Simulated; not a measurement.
# LuH2, r2SCAN: a self-consistent calculation at fixed positions

Program: an electronic-structure code (development build), plane waves with its own PAW datasets. The cell is a known structure type with other elements put in, at an estimated volume. It was generated, and needn't be a real material.

## Input

Lengths are in Å, energies in eV and positions fractional. Keys for the starting density, mixing and convergence are left out.

```yaml
crystal:
  lattice:
    - [0.0, 2.463406, 2.463406]
    - [2.463406, 0.0, 2.463406]
    - [2.463406, 2.463406, 0.0]
  atoms:
    - { symbol: Lu, position: [0.0, 0.0, 0.0] }
    - { symbol: H, position: [0.25, 0.25, 0.25] }
    - { symbol: H, position: [0.75, 0.75, 0.75] }
kpoints:
  mp_grid: { grid: [6, 6, 6], shift: [0.0, 0.0, 0.0] }
magnetization:
  spin_polarized: false
scf:
  occupations: { method: fermi_dirac, width: 0.1396 }
  lower_state_search: "off"
hamiltonian:
  pseudopotentials: { kind: paw }
  xc: r2scan
basis:
  ecutwfc: 500
```

## Result

- Free energy: -14777.8890 eV per cell, -4925.9630 eV per atom (its zero depends on the PAW datasets)
- Energy extrapolated to zero smearing: -14777.8735 eV per cell
- Valence electrons: 27
- k-points at the start of the run: 16
- Spin: not polarised

Electrons near each atom are the smooth valence density's integral over a sphere (radii in Å: Lu 1.40, H 0.66). The spheres may overlap, only waves up to 11 Å⁻¹ are summed, and the values aren't ionic charges.

| Atom | Electrons |
|---|---|
| Lu 1 | 23.00 |
| H 2 | 0.74 |
| H 3 | 0.74 |

Long-wave Fourier components of the smooth valence density, as its integral over the cell times exp(-iG·r), in electrons:

| h k l | d, Å | Re | Im |
|---|---|---|---|
| 0 1 0 | 2.845 | 16.6 | 0.00 |
| 1 0 0 | 2.845 | 16.6 | 0.00 |
| 1 1 1 | 2.845 | 16.6 | 0.00 |
| 0 0 1 | 2.845 | 16.6 | 0.00 |
| 0 1 1 | 2.463 | 13.8 | 0.00 |
| 1 0 1 | 2.463 | 13.8 | 0.00 |
| 1 1 0 | 2.463 | 13.8 | 0.00 |
| 1 2 1 | 1.742 | 11.5 | 0.00 |
| 1 -1 0 | 1.742 | 11.5 | 0.00 |
| 2 1 1 | 1.742 | 11.5 | 0.00 |
| 0 1 -1 | 1.742 | 11.5 | 0.00 |
| 1 0 -1 | 1.742 | 11.5 | 0.00 |
| 1 1 2 | 1.742 | 11.5 | 0.00 |
| 0 2 1 | 1.486 | 8.42 | 0.00 |

This state isn't known to be the ground state.
